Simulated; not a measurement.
# RbF3Co, PBE: a self-consistent calculation at fixed positions

Program: an electronic-structure code (development build), plane waves with its own PAW datasets. The cell is a known structure type with other elements put in, then strained and with its atoms displaced. It was generated, and needn't be a real material.

## Input

Lengths are in Å, energies in eV and positions fractional. Keys for the starting density, mixing and convergence are left out.

```yaml
crystal:
  lattice:
    - [4.047781, -0.015915, -0.010214]
    - [-0.015915, 4.118681, 0.021257]
    - [-0.010214, 0.021257, 4.074251]
  atoms:
    - { symbol: Rb, position: [0.981367, 0.983388, 0.005975] }
    - { symbol: F, position: [0.966707, 0.543986, 0.464401] }
    - { symbol: F, position: [0.507708, 0.040068, 0.473993] }
    - { symbol: F, position: [0.491543, 0.525501, 0.996306] }
    - { symbol: Co, position: [0.500699, 0.528086, 0.574651] }
kpoints:
  mp_grid: { grid: [5, 5, 5], shift: [0.5, 0.0, 0.0] }
magnetization:
  spin_polarized: true
scf:
  occupations: { method: fermi_dirac }
hamiltonian:
  pseudopotentials: { kind: paw }
  xc: pbe
basis:
  ecutwfc: 420
```

## Result

- Free energy: -10820.1812 eV per cell, -2164.0362 eV per atom (its zero depends on the PAW datasets)
- Energy extrapolated to zero smearing: -10820.1547 eV per cell
- Valence electrons: 47
- k-points at the start of the run: 63
- Spin: collinear
- Total spin moment of the cell: about 3.0 μB

Electrons near each atom are the smooth valence density's integral over a sphere (radii in Å: Rb 1.40, F 0.96, Co 1.39). The spheres may overlap, only waves up to 11 Å⁻¹ are summed, and the values aren't ionic charges. The spin moments are the program's own, from other spheres that don't overlap.

| Atom | Electrons | Spin moment, μB |
|---|---|---|
| Rb 1 | 7.52 | 0.00 |
| F 2 | 6.73 | 0.09 |
| F 3 | 6.71 | 0.08 |
| F 4 | 6.80 | 0.11 |
| Co 5 | 16.96 | 2.31 |

Long-wave Fourier components of the smooth valence density, as its integral over the cell times exp(-iG·r), in electrons:

| h k l | d, Å | Re | Im |
|---|---|---|---|
| 0 1 0 | 4.118 | -14.1 | 4.20 |
| 0 0 1 | 4.074 | -12.8 | 3.88 |
| 1 0 0 | 4.048 | -14.6 | 1.99 |
| 0 1 1 | 2.912 | 8.41 | -6.19 |
| 1 -1 0 | 2.898 | 11.3 | -0.33 |
| 0 1 -1 | 2.881 | 10.1 | 4.68 |
| 1 0 -1 | 2.879 | 9.30 | 4.88 |
| 1 1 0 | 2.876 | 10.6 | 0.06 |
| 1 0 1 | 2.864 | 9.84 | -7.32 |
| 1 -1 -1 | 2.374 | 7.97 | -4.13 |
| 1 1 1 | 2.353 | 8.03 | 6.83 |
| 1 -1 1 | 2.349 | 4.84 | 8.97 |
| 1 1 -1 | 2.345 | 5.56 | -6.45 |
| 0 2 0 | 2.059 | 22.2 | -8.44 |

This state isn't known to be the ground state.
